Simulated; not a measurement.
# K8P6, RPBE: a self-consistent calculation at fixed positions

Program: an electronic-structure code (development build), plane waves with its own PAW datasets. The cell is a slab in vacuum. It was generated, and needn't be a real material.

## Input

Lengths are in Å, energies in eV and positions fractional. Keys for the starting density, mixing and convergence are left out.

```yaml
crystal:
  lattice:
    - [15.478199, 0.0, 0.0]
    - [-0.596855, 4.939694, 0.0]
    - [0.0, 0.0, 20.97558739]
  atoms:
    - { symbol: K, position: [0.801253, 0.316619, 0.47786551] }
    - { symbol: K, position: [0.36251, 0.075749, 0.58952005] }
    - { symbol: K, position: [0.628546, 0.754279, 0.41481631] }
    - { symbol: K, position: [0.172337, 0.032216, 0.4930517] }
    - { symbol: K, position: [0.394821, 0.14443, 0.40937651] }
    - { symbol: K, position: [0.015274, 0.434438, 0.59476701] }
    - { symbol: P, position: [0.951235, 0.908984, 0.50568254] }
    - { symbol: P, position: [0.453046, 0.661737, 0.51100917] }
    - { symbol: P, position: [0.230092, 0.533047, 0.5770009] }
    - { symbol: P, position: [0.721162, 0.79661, 0.57333911] }
    - { symbol: K, position: [0.591861, 0.204636, 0.52855564] }
    - { symbol: K, position: [0.012235, 0.466124, 0.40523299] }
    - { symbol: P, position: [0.862919, 0.819303, 0.58619109] }
    - { symbol: P, position: [0.308127, 0.549131, 0.49185295] }
kpoints:
  mp_grid: { grid: [2, 4, 1], shift: [0.0, 0.5, 0.0] }
magnetization:
  spin_polarized: false
scf:
  occupations: { method: fermi_dirac, width: 0.0526 }
  lower_state_search: "off"
hamiltonian:
  pseudopotentials: { kind: paw }
  xc: rpbe
efield:
  axis: 3
  dipole_correction: true
basis:
  ecutwfc: 420
```

## Result

- Free energy: -16892.3017 eV per cell, -1206.5930 eV per atom (its zero depends on the PAW datasets)
- Energy extrapolated to zero smearing: -16892.2583 eV per cell
- Valence electrons: 102
- k-points at the start of the run: 4
- Spin: not polarised

Electrons near each atom are the smooth valence density's integral over a sphere (radii in Å: K 1.40, P 1.39). The spheres may overlap, only waves up to 11 Å⁻¹ are summed, and the values aren't ionic charges.

| Atom | Electrons |
|---|---|
| K 1 | 7.85 |
| K 2 | 7.86 |
| K 3 | 7.83 |
| K 4 | 7.88 |
| K 5 | 7.84 |
| K 6 | 7.84 |
| P 7 | 4.48 |
| P 8 | 4.40 |
| P 9 | 4.49 |
| P 10 | 4.36 |
| K 11 | 7.86 |
| K 12 | 7.81 |
| P 13 | 4.53 |
| P 14 | 4.63 |

Long-wave Fourier components of the smooth valence density, as its integral over the cell times exp(-iG·r), in electrons:

| h k l | d, Å | Re | Im |
|---|---|---|---|
| 0 0 1 | 20.976 | -91.2 | 2.83 |
| 1 0 0 | 15.366 | -0.59 | -2.60 |
| 1 0 1 | 12.396 | 2.96 | 5.34 |
| 1 0 -1 | 12.396 | -0.82 | -1.24 |
| 0 0 2 | 10.488 | 63.6 | -4.95 |
| 1 0 2 | 8.662 | -5.24 | -5.48 |
| 1 0 -2 | 8.662 | 0.99 | 4.26 |
| 2 0 0 | 7.683 | 3.16 | 5.36 |
| 2 0 1 | 7.215 | -4.90 | -7.86 |
| 2 0 -1 | 7.215 | 1.69 | -0.57 |
| 0 0 3 | 6.992 | -30.1 | 5.56 |
| 1 0 3 | 6.364 | 6.21 | 2.75 |
| 1 0 -3 | 6.364 | -0.39 | -5.04 |
| 2 0 2 | 6.198 | 2.53 | 6.62 |

This state isn't known to be the ground state.
